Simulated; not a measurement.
# Hg4O2, r2SCAN: a self-consistent calculation at fixed positions

Program: an electronic-structure code (development build), plane waves with its own PAW datasets. The cell is a known structure type with other elements put in, at an estimated volume. It was generated, and needn't be a real material.

## Input

Lengths are in Å, energies in eV and positions fractional. Keys for the starting density, mixing and convergence are left out.

```yaml
crystal:
  lattice:
    - [1.720153, 2.979387, 0.0]
    - [-1.720153, 2.979387, 0.0]
    - [0.0, -1.986258, 12.341785]
  atoms:
    - { symbol: Hg, position: [0.29, 0.29, 0.87] }
    - { symbol: Hg, position: [0.71, 0.71, 0.13] }
    - { symbol: Hg, position: [0.123, 0.123, 0.369] }
    - { symbol: Hg, position: [0.877, 0.877, 0.631] }
    - { symbol: O, position: [0.417, 0.417, 0.251] }
    - { symbol: O, position: [0.583, 0.583, 0.749] }
kpoints:
  mp_grid: { grid: [6, 6, 2], shift: [0.0, 0.0, 0.0] }
magnetization:
  spin_polarized: false
scf:
  occupations: { method: fermi_dirac }
  lower_state_search: "off"
hamiltonian:
  pseudopotentials: { kind: paw }
  xc: r2scan
basis:
  ecutwfc: 500
```

## Result

- Free energy: -56442.5504 eV per cell, -9407.0917 eV per atom (its zero depends on the PAW datasets)
- Energy extrapolated to zero smearing: -56442.5119 eV per cell
- Valence electrons: 92
- k-points at the start of the run: 26
- Spin: not polarised

Electrons near each atom are the smooth valence density's integral over a sphere (radii in Å: Hg 1.40, O 0.95). The spheres may overlap, only waves up to 11 Å⁻¹ are summed, and the values aren't ionic charges.

| Atom | Electrons |
|---|---|
| Hg 1 | 18.39 |
| Hg 2 | 18.39 |
| Hg 3 | 18.40 |
| Hg 4 | 18.40 |
| O 5 | 5.49 |
| O 6 | 5.49 |

Long-wave Fourier components of the smooth valence density, as its integral over the cell times exp(-iG·r), in electrons:

| h k l | d, Å | Re | Im |
|---|---|---|---|
| 0 0 1 | 12.342 | 0.10 | 0.00 |
| 0 0 2 | 6.171 | -16.1 | 0.00 |
| 0 0 3 | 4.114 | 0.56 | 0.00 |
| 0 0 4 | 3.085 | -41.5 | 0.00 |
| 1 1 -1 | 2.970 | 3.92 | 0.00 |
| 0 1 0 | 2.970 | 3.92 | 0.00 |
| 1 0 0 | 2.970 | 3.92 | 0.00 |
| 1 1 0 | 2.942 | -16.6 | 0.00 |
| 0 1 -1 | 2.942 | -16.6 | 0.00 |
| 1 0 -1 | 2.942 | -16.6 | 0.00 |
| 1 1 -2 | 2.836 | -15.3 | 0.00 |
| 0 1 1 | 2.836 | -15.3 | 0.00 |
| 1 0 1 | 2.836 | -15.3 | 0.00 |
| 1 1 1 | 2.764 | -32.4 | 0.00 |

This state isn't known to be the ground state.
